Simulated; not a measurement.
# P2ZrH2O6, a composed functional: a self-consistent calculation at fixed positions

Program: an electronic-structure code (development build), plane waves with its own PAW datasets. The cell is disordered. It was generated, and needn't be a real material.

## Input

Lengths are in Å, energies in eV and positions fractional. Keys for the starting density, mixing and convergence are left out.

```yaml
crystal:
  lattice:
    - [5.182654, 0.455775, -0.24507]
    - [-0.841201, 5.263808, -0.040726]
    - [0.085836, 0.677422, 5.830429]
  atoms:
    - { symbol: P, position: [0.332262, 0.342715, 0.376952] }
    - { symbol: P, position: [0.135357, 0.856304, 0.388139] }
    - { symbol: Zr, position: [0.712219, 0.111818, 0.033044] }
    - { symbol: H, position: [0.054765, 0.802638, 0.818086] }
    - { symbol: H, position: [0.403269, 0.674733, 0.108071] }
    - { symbol: O, position: [0.743483, 0.624249, 0.846247] }
    - { symbol: O, position: [0.777816, 0.936427, 0.598043] }
    - { symbol: O, position: [0.356256, 0.668797, 0.742245] }
    - { symbol: O, position: [0.227943, 0.111609, 0.744032] }
    - { symbol: O, position: [0.051916, 0.573751, 0.093724] }
    - { symbol: O, position: [0.560643, 0.727458, 0.393977] }
kpoints:
  mp_grid: { grid: [4, 4, 3], shift: [0.5, 0.5, 0.5] }
magnetization:
  spin_polarized: false
scf:
  occupations: { method: methfessel_paxton, width: 0.1507 }
  lower_state_search: "off"
hamiltonian:
  pseudopotentials: { kind: paw }
  xc: { exchange: r2scan, correlation: pbe }
basis:
  ecutwfc: 500
```

## Result

- Free energy: -9126.9724 eV per cell, -829.7248 eV per atom (its zero depends on the PAW datasets)
- Energy extrapolated to zero smearing: -9126.9708 eV per cell
- Valence electrons: 60
- k-points at the start of the run: 24
- Spin: not polarised

Electrons near each atom are the smooth valence density's integral over a sphere (radii in Å: P 1.39, Zr 1.40, H 0.66, O 0.95). The spheres may overlap, only waves up to 11 Å⁻¹ are summed, and the values aren't ionic charges.

| Atom | Electrons |
|---|---|
| P 1 | 3.80 |
| P 2 | 3.76 |
| Zr 3 | 9.25 |
| H 4 | 0.35 |
| H 5 | 0.41 |
| O 6 | 5.27 |
| O 7 | 5.30 |
| O 8 | 5.25 |
| O 9 | 5.32 |
| O 10 | 5.33 |
| O 11 | 5.32 |

Long-wave Fourier components of the smooth valence density, as its integral over the cell times exp(-iG·r), in electrons:

| h k l | d, Å | Re | Im |
|---|---|---|---|
| 0 0 1 | 5.838 | 2.99 | 5.89 |
| 0 1 0 | 5.289 | 3.74 | 10.5 |
| 1 0 0 | 5.195 | -3.21 | 3.66 |
| 0 1 1 | 4.137 | -6.20 | -2.38 |
| 1 0 -1 | 3.910 | 3.59 | 6.54 |
| 1 0 1 | 3.853 | 5.61 | 4.94 |
| 1 -1 0 | 3.840 | 1.83 | 7.67 |
| 0 1 -1 | 3.733 | -1.90 | -8.53 |
| 1 1 0 | 3.586 | -1.75 | 3.28 |
| 1 -1 -1 | 3.342 | -13.6 | -10.5 |
| 1 1 1 | 3.140 | 5.05 | 5.10 |
| 1 -1 1 | 3.089 | -9.47 | 3.05 |
| 1 1 -1 | 2.978 | -5.67 | 4.38 |
| 0 0 2 | 2.919 | -1.10 | -0.04 |

This state isn't known to be the ground state.
